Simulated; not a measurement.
# V4O10, r2SCAN: a self-consistent calculation at fixed positions

Program: an electronic-structure code (development build), plane waves with its own PAW datasets. The cell is strained, with displaced atoms. It was generated, and needn't be a real material.

## Input

Lengths are in Å, energies in eV and positions fractional. Keys for the starting density, mixing and convergence are left out.

```yaml
crystal:
  lattice:
    - [11.59806371, 0.0322702, -0.03916933]
    - [0.0099824, 3.54660089, -0.00594719]
    - [-0.01487172, -0.00729951, 4.39253746]
  atoms:
    - { symbol: V, position: [0.60079079, 0.25475339, 0.09747442] }
    - { symbol: V, position: [0.89789241, 0.24234143, 0.11722301] }
    - { symbol: V, position: [0.08786908, 0.71857694, 0.89397655] }
    - { symbol: V, position: [0.40719811, 0.74686669, 0.89840055] }
    - { symbol: O, position: [0.42591609, 0.25422703, 0.01689731] }
    - { symbol: O, position: [0.07831737, 0.25229208, 0.98280659] }
    - { symbol: O, position: [0.91829929, 0.77578033, 0.01248701] }
    - { symbol: O, position: [0.56601203, 0.76956032, 0.99323968] }
    - { symbol: O, position: [0.59833493, 0.23828002, 0.47342569] }
    - { symbol: O, position: [0.90092748, 0.23720854, 0.46148581] }
    - { symbol: O, position: [0.10520039, 0.75235516, 0.52261639] }
    - { symbol: O, position: [0.38786536, 0.75542035, 0.51066353] }
    - { symbol: O, position: [0.75654793, 0.25456132, 0.01530968] }
    - { symbol: O, position: [0.24941493, 0.73076038, 0.01121631] }
kpoints:
  mp_grid: { grid: [2, 5, 4], shift: [0.5, 0.5, 0.5] }
magnetization:
  spin_polarized: false
scf:
  occupations: { method: fermi_dirac }
  lower_state_search: "off"
hamiltonian:
  pseudopotentials: { kind: paw }
  xc: r2scan
basis:
  ecutwfc: 500
```

## Result

- Free energy: -17360.1905 eV per cell, -1240.0136 eV per atom (its zero depends on the PAW datasets)
- Energy extrapolated to zero smearing: -17360.1818 eV per cell
- Valence electrons: 112
- k-points at the start of the run: 20
- Spin: not polarised

Electrons near each atom are the smooth valence density's integral over a sphere (radii in Å: V 1.40, O 0.95). The spheres may overlap, only waves up to 11 Å⁻¹ are summed, and the values aren't ionic charges.

| Atom | Electrons |
|---|---|
| V 1 | 13.84 |
| V 2 | 15.11 |
| V 3 | 14.05 |
| V 4 | 13.77 |
| O 5 | 5.78 |
| O 6 | 5.82 |
| O 7 | 5.84 |
| O 8 | 5.84 |
| O 9 | 5.62 |
| O 10 | 5.85 |
| O 11 | 5.62 |
| O 12 | 5.55 |
| O 13 | 5.79 |
| O 14 | 5.59 |

Long-wave Fourier components of the smooth valence density, as its integral over the cell times exp(-iG·r), in electrons:

| h k l | d, Å | Re | Im |
|---|---|---|---|
| 1 0 0 | 11.598 | 0.23 | 0.58 |
| 2 0 0 | 5.799 | 23.4 | 1.42 |
| 0 0 1 | 4.392 | 42.0 | -2.43 |
| 1 0 -1 | 4.117 | -16.4 | 1.24 |
| 1 0 1 | 4.099 | 15.0 | 1.20 |
| 3 0 0 | 3.866 | -1.45 | -0.31 |
| 0 1 0 | 3.546 | -0.32 | -0.31 |
| 2 0 -1 | 3.513 | 3.73 | -1.19 |
| 2 0 1 | 3.490 | 9.61 | 2.08 |
| 1 1 0 | 3.397 | 31.4 | 2.38 |
| 1 -1 0 | 3.386 | -32.7 | 2.74 |
| 2 1 0 | 3.033 | 0.25 | 3.41 |
| 2 -1 0 | 3.018 | 1.42 | 1.00 |
| 3 0 -1 | 2.912 | -23.8 | -2.29 |

This state isn't known to be the ground state.
